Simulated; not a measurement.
# F6PtMn, r2SCAN: a self-consistent calculation at fixed positions

Program: an electronic-structure code (development build), plane waves with its own PAW datasets. The cell matches entry 1536610 of the Crystallography Open Database, at 1.020 times its volume per atom.

## Input

Lengths are in Å, energies in eV and positions fractional. Keys for the starting density, mixing and convergence are left out.

```yaml
crystal:
  lattice:
    - [2.56184466, 1.47908529, 4.7747248]
    - [-2.56184466, 1.47908529, 4.7747248]
    - [0.0, -2.95816052, 4.7747248]
  atoms:
    - { symbol: F, position: [0.239, 0.649, 0.872] }
    - { symbol: F, position: [0.872, 0.239, 0.649] }
    - { symbol: F, position: [0.649, 0.872, 0.239] }
    - { symbol: F, position: [0.761, 0.351, 0.128] }
    - { symbol: F, position: [0.128, 0.761, 0.351] }
    - { symbol: F, position: [0.351, 0.128, 0.761] }
    - { symbol: Pt, position: [0.0, 0.0, 0.0] }
    - { symbol: Mn, position: [0.5, 0.5, 0.5] }
kpoints:
  mp_grid: { grid: [4, 4, 4], shift: [0.5, 0.5, 0.5] }
magnetization:
  spin_polarized: true
scf:
  occupations: { method: fermi_dirac }
hamiltonian:
  pseudopotentials: { kind: paw }
  xc: r2scan
basis:
  ecutwfc: 500
```

## Result

- Free energy: -21298.5660 eV per cell, -2662.3208 eV per atom (its zero depends on the PAW datasets)
- Energy extrapolated to zero smearing: -21298.5660 eV per cell
- Valence electrons: 75
- k-points at the start of the run: 12
- Spin: collinear
- Total spin moment of the cell: about 5.0 μB

Electrons near each atom are the smooth valence density's integral over a sphere (radii in Å: F 0.96, Pt 1.40, Mn 1.40). The spheres may overlap, only waves up to 11 Å⁻¹ are summed, and the values aren't ionic charges. The spin moments are the program's own, from other spheres that don't overlap.

| Atom | Electrons | Spin moment, μB |
|---|---|---|
| F 1 | 6.78 | 0.03 |
| F 2 | 6.78 | 0.03 |
| F 3 | 6.78 | 0.03 |
| F 4 | 6.78 | 0.03 |
| F 5 | 6.78 | 0.03 |
| F 6 | 6.78 | 0.03 |
| Pt 7 | 17.82 | 0.11 |
| Mn 8 | 14.19 | 4.12 |

Long-wave Fourier components of the smooth valence density, as its integral over the cell times exp(-iG·r), in electrons:

| h k l | d, Å | Re | Im |
|---|---|---|---|
| 1 1 1 | 4.775 | 4.11 | 0.00 |
| 0 1 0 | 4.239 | 3.50 | 0.00 |
| 1 0 0 | 4.239 | 3.50 | 0.00 |
| 0 0 1 | 4.239 | 3.50 | 0.00 |
| 0 1 1 | 3.772 | 30.3 | 0.00 |
| 1 0 1 | 3.772 | 30.3 | 0.00 |
| 1 1 0 | 3.772 | 30.3 | 0.00 |
| 1 2 1 | 2.787 | 14.3 | 0.00 |
| 2 1 1 | 2.787 | 14.3 | 0.00 |
| 1 1 2 | 2.787 | 14.3 | 0.00 |
| 1 -1 0 | 2.562 | 5.06 | 0.00 |
| 0 1 -1 | 2.562 | 5.06 | 0.00 |
| 1 0 -1 | 2.562 | 5.06 | 0.00 |
| 2 2 1 | 2.407 | -1.48 | 0.00 |

This state isn't known to be the ground state.
